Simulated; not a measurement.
# Au5Al5, r2SCAN: a self-consistent calculation at fixed positions

Program: an electronic-structure code (development build), plane waves with its own PAW datasets. The cell is a known structure type with other elements put in, then strained and with its atoms displaced. It was generated, and needn't be a real material.

## Input

Lengths are in Å, energies in eV and positions fractional. Keys for the starting density, mixing and convergence are left out.

```yaml
crystal:
  lattice:
    - [-0.046303, 4.419565, -0.00029]
    - [2.192622, -2.232752, -5.986925]
    - [-6.462257, 2.277833, -0.044668]
  atoms:
    - { symbol: Au, position: [0.00265, 0.017268, 0.001346] }
    - { symbol: Au, position: [0.249375, 0.245735, 0.735839] }
    - { symbol: Au, position: [0.729958, 0.747962, 0.268583] }
    - { symbol: Au, position: [0.139365, 0.785136, 0.552828] }
    - { symbol: Au, position: [0.890403, 0.228797, 0.449161] }
    - { symbol: Al, position: [0.500092, 0.510993, 0.501963] }
    - { symbol: Al, position: [0.157218, 0.464776, 0.143847] }
    - { symbol: Al, position: [0.862827, 0.552452, 0.854249] }
    - { symbol: Al, position: [0.382497, 0.998052, 0.21754] }
    - { symbol: Al, position: [0.613664, 0.008968, 0.770274] }
kpoints:
  mp_grid: { grid: [5, 3, 3], shift: [0.0, 0.0, 0.5] }
magnetization:
  spin_polarized: false
scf:
  occupations: { method: fermi_dirac }
  lower_state_search: "off"
hamiltonian:
  pseudopotentials: { kind: paw }
  xc: r2scan
basis:
  ecutwfc: 500
```

## Result

- Free energy: -68521.8883 eV per cell, -6852.1888 eV per atom (its zero depends on the PAW datasets)
- Energy extrapolated to zero smearing: -68521.8490 eV per cell
- Valence electrons: 110
- k-points at the start of the run: 23
- Spin: not polarised

Electrons near each atom are the smooth valence density's integral over a sphere (radii in Å: Au 1.40, Al 1.40). The spheres may overlap, only waves up to 11 Å⁻¹ are summed, and the values aren't ionic charges.

| Atom | Electrons |
|---|---|
| Au 1 | 18.20 |
| Au 2 | 18.16 |
| Au 3 | 18.14 |
| Au 4 | 18.09 |
| Au 5 | 18.04 |
| Al 6 | 2.18 |
| Al 7 | 2.05 |
| Al 8 | 2.00 |
| Al 9 | 2.05 |
| Al 10 | 2.12 |

Long-wave Fourier components of the smooth valence density, as its integral over the cell times exp(-iG·r), in electrons:

| h k l | d, Å | Re | Im |
|---|---|---|---|
| 0 0 1 | 6.068 | -17.3 | 0.17 |
| 0 1 0 | 6.002 | 20.8 | -1.81 |
| 0 1 -1 | 5.229 | -10.3 | -2.91 |
| 1 -1 1 | 4.096 | 34.8 | -0.34 |
| 1 0 0 | 4.046 | 31.5 | -2.38 |
| 1 0 1 | 3.813 | 28.3 | 2.24 |
| 1 -1 0 | 3.772 | 24.4 | 3.34 |
| 0 1 1 | 3.695 | 27.4 | -0.77 |
| 0 1 -2 | 3.167 | 4.76 | -0.44 |
| 0 2 -1 | 3.139 | 38.1 | -4.33 |
| 1 -1 2 | 3.112 | -32.8 | 2.04 |
| 1 -2 1 | 3.072 | 4.25 | 1.75 |
| 1 1 0 | 3.051 | 6.37 | -6.11 |
| 1 0 -1 | 3.047 | -30.8 | -0.15 |

This state isn't known to be the ground state.
